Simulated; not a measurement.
# Se2Y2, a composed functional: a self-consistent calculation at fixed positions

Program: an electronic-structure code (development build), plane waves with its own PAW datasets. The cell is a slab in vacuum. It was generated, and needn't be a real material.

## Input

Lengths are in Å, energies in eV and positions fractional. Keys for the starting density, mixing and convergence are left out.

```yaml
crystal:
  lattice:
    - [4.167456, 0.0, 0.0]
    - [2.089181, -3.593984, 0.0]
    - [0.0, 0.0, 16.442253]
  atoms:
    - { symbol: Se, position: [0.076173, 0.058018, 0.046819] }
    - { symbol: Se, position: [0.354065, 0.512946, 0.233437] }
    - { symbol: "Y", position: [0.815847, 0.724629, 0.153524] }
    - { symbol: "Y", position: [0.096543, 0.009198, 0.3813] }
kpoints:
  mp_grid: { grid: [5, 5, 1], shift: [0.0, 0.5, 0.0] }
magnetization:
  spin_polarized: false
scf:
  occupations: { method: cold, width: 0.0653 }
  lower_state_search: "off"
hamiltonian:
  pseudopotentials: { kind: paw }
  xc: { exchange: r2scan, correlation: pbe }
basis:
  ecutwfc: 500
```

## Result

- Free energy: -18677.5024 eV per cell, -4669.3756 eV per atom (its zero depends on the PAW datasets)
- Energy extrapolated to zero smearing: -18677.5014 eV per cell
- Valence electrons: 54
- k-points at the start of the run: 13
- Spin: not polarised

Electrons near each atom are the smooth valence density's integral over a sphere (radii in Å: Se 1.40, Y 1.40). The spheres may overlap, only waves up to 11 Å⁻¹ are summed, and the values aren't ionic charges.

| Atom | Electrons |
|---|---|
| Se 1 | 14.98 |
| Se 2 | 15.34 |
| Y 3 | 8.96 |
| Y 4 | 8.54 |

Long-wave Fourier components of the smooth valence density, as its integral over the cell times exp(-iG·r), in electrons:

| h k l | d, Å | Re | Im |
|---|---|---|---|
| 0 0 1 | 16.442 | 15.1 | -36.2 |
| 0 0 2 | 8.221 | -4.74 | -10.9 |
| 0 0 3 | 5.481 | 1.79 | -6.15 |
| 0 0 4 | 4.111 | 4.43 | -1.01 |
| 1 1 0 | 3.608 | 14.8 | -2.19 |
| 1 0 0 | 3.603 | 10.9 | -12.9 |
| 0 1 0 | 3.594 | 4.15 | 2.67 |
| 1 1 1 | 3.524 | 6.88 | -12.7 |
| 1 1 -1 | 3.524 | -3.19 | 4.57 |
| 1 0 1 | 3.519 | -1.46 | -2.01 |
| 1 0 -1 | 3.519 | 16.1 | 0.48 |
| 0 1 1 | 3.511 | 9.25 | 5.02 |
| 0 1 -1 | 3.511 | 0.08 | -5.88 |
| 1 1 2 | 3.304 | 2.71 | -12.8 |

This state isn't known to be the ground state.
